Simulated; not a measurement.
# SH2, a composed functional: a self-consistent calculation at fixed positions

Program: an electronic-structure code (development build), plane waves with its own PAW datasets. The system is an isolated atom, molecule or cluster in a periodic box.

## Input

Lengths are in Å, energies in eV and positions fractional. Keys for the starting density, mixing and convergence are left out.

```yaml
crystal:
  lattice:
    - [9.68909, 0.0, 0.0]
    - [0.0, 9.952152, 0.0]
    - [0.0, 0.0, 8.804993]
  atoms:
    - { symbol: S, position: [0.434484519, 0.542857022, 0.511602814] }
    - { symbol: H, position: [0.443685682, 0.422999934, 0.521889472] }
    - { symbol: H, position: [0.565515481, 0.577000066, 0.478110528] }
kpoints:
  mp_grid: { grid: [1, 1, 1], shift: [0, 0, 0] }
magnetization:
  spin_polarized: false
scf:
  occupations: { method: fermi_dirac }
hamiltonian:
  pseudopotentials: { kind: paw }
  xc:
    exchange: pbe
    correlation: pbe
    exx: [{ coeff: 0.195, omega: 0.8 }, { coeff: 0.041 }]
basis:
  ecutwfc: 420
```

## Result

- Free energy: -934.0542 eV per cell, -311.3514 eV per atom (its zero depends on the PAW datasets)
- Valence electrons: 8
- k-points at the start of the run: 1
- Spin: not polarised

Electrons near each atom are the smooth valence density's integral over a sphere (radii in Å: S 1.32, H 0.66). The spheres may overlap, only waves up to 11 Å⁻¹ are summed, and the values aren't ionic charges.

| Atom | Electrons |
|---|---|
| S 1 | 5.78 |
| H 2 | 0.92 |
| H 3 | 0.75 |

Long-wave Fourier components of the smooth valence density, as its integral over the cell times exp(-iG·r), in electrons:

| h k l | d, Å | Re | Im |
|---|---|---|---|
| 0 1 0 | 9.952 | -7.09 | 1.55 |
| 1 0 0 | 9.689 | -6.84 | -2.26 |
| 0 0 1 | 8.805 | -7.20 | 0.41 |
| 1 1 0 | 6.942 | 6.39 | 0.73 |
| 1 -1 0 | 6.942 | 5.74 | 3.29 |
| 0 1 1 | 6.595 | 6.36 | -1.73 |
| 0 1 -1 | 6.595 | 6.41 | -1.01 |
| 1 0 1 | 6.516 | 6.37 | 1.65 |
| 1 0 -1 | 6.516 | 5.98 | 2.37 |
| 1 1 1 | 5.452 | -5.91 | -0.30 |
| 1 1 -1 | 5.452 | -5.61 | -1.01 |
| 1 -1 1 | 5.452 | -5.39 | -2.66 |
| 1 -1 -1 | 5.452 | -5.02 | -3.21 |
| 0 2 0 | 4.976 | 4.86 | -2.37 |

This state isn't known to be the ground state.
